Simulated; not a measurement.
# Ge, a composed functional: a self-consistent calculation at fixed positions

Program: an electronic-structure code (development build), plane waves with its own PAW datasets. The system is an isolated atom, molecule or cluster in a periodic box.

## Input

Lengths are in Å, energies in eV and positions fractional. Keys for the starting density, mixing and convergence are left out.

```yaml
crystal:
  lattice:
    - [11.118486, 0.0, 0.0]
    - [0.0, 8.48348, 0.0]
    - [0.0, 0.0, 9.292903]
  atoms:
    - { symbol: Ge, position: [0.646757, 0.813361, 0.41318] }
kpoints:
  mp_grid: { grid: [1, 1, 1], shift: [0.0, 0.0, 0.0] }
magnetization:
  spin_polarized: false
scf:
  occupations: { method: gaussian, width: 0.1178 }
  lower_state_search: "off"
hamiltonian:
  pseudopotentials: { kind: paw }
  xc: { exchange: { rpw86: 0.25, slater: 0.75 }, correlation: lda }
basis:
  ecutwfc: 420
```

## Result

- Free energy: -4247.7945 eV per cell, -4247.7945 eV per atom (its zero depends on the PAW datasets)
- Energy extrapolated to zero smearing: -4247.7037 eV per cell
- Valence electrons: 14
- k-points at the start of the run: 1
- Spin: not polarised

Electrons near each atom are the smooth valence density's integral over a sphere (radii in Å: Ge 1.40). The spheres may overlap, only waves up to 11 Å⁻¹ are summed, and the values aren't ionic charges.

| Atom | Electrons |
|---|---|
| Ge 1 | 12.33 |

Long-wave Fourier components of the smooth valence density, as its integral over the cell times exp(-iG·r), in electrons:

| h k l | d, Å | Re | Im |
|---|---|---|---|
| 1 0 0 | 11.118 | -8.14 | 10.7 |
| 0 0 1 | 9.293 | -11.3 | -6.88 |
| 0 1 0 | 8.483 | 5.09 | 12.1 |
| 1 0 1 | 7.130 | 11.9 | -4.71 |
| 1 0 -1 | 7.130 | 1.32 | -12.7 |
| 1 1 0 | 6.744 | -12.3 | -3.15 |
| 1 -1 0 | 6.744 | 6.35 | 11.0 |
| 0 1 1 | 6.265 | 1.84 | -12.4 |
| 0 1 -1 | 6.265 | -10.1 | -7.34 |
| 2 0 0 | 5.559 | -3.28 | -11.7 |
| 1 1 1 | 5.458 | 8.48 | 8.66 |
| 1 1 -1 | 5.458 | 11.6 | -3.52 |
| 1 -1 1 | 5.458 | 0.26 | -12.1 |
| 1 -1 -1 | 5.458 | -10.6 | -5.83 |

This state isn't known to be the ground state.
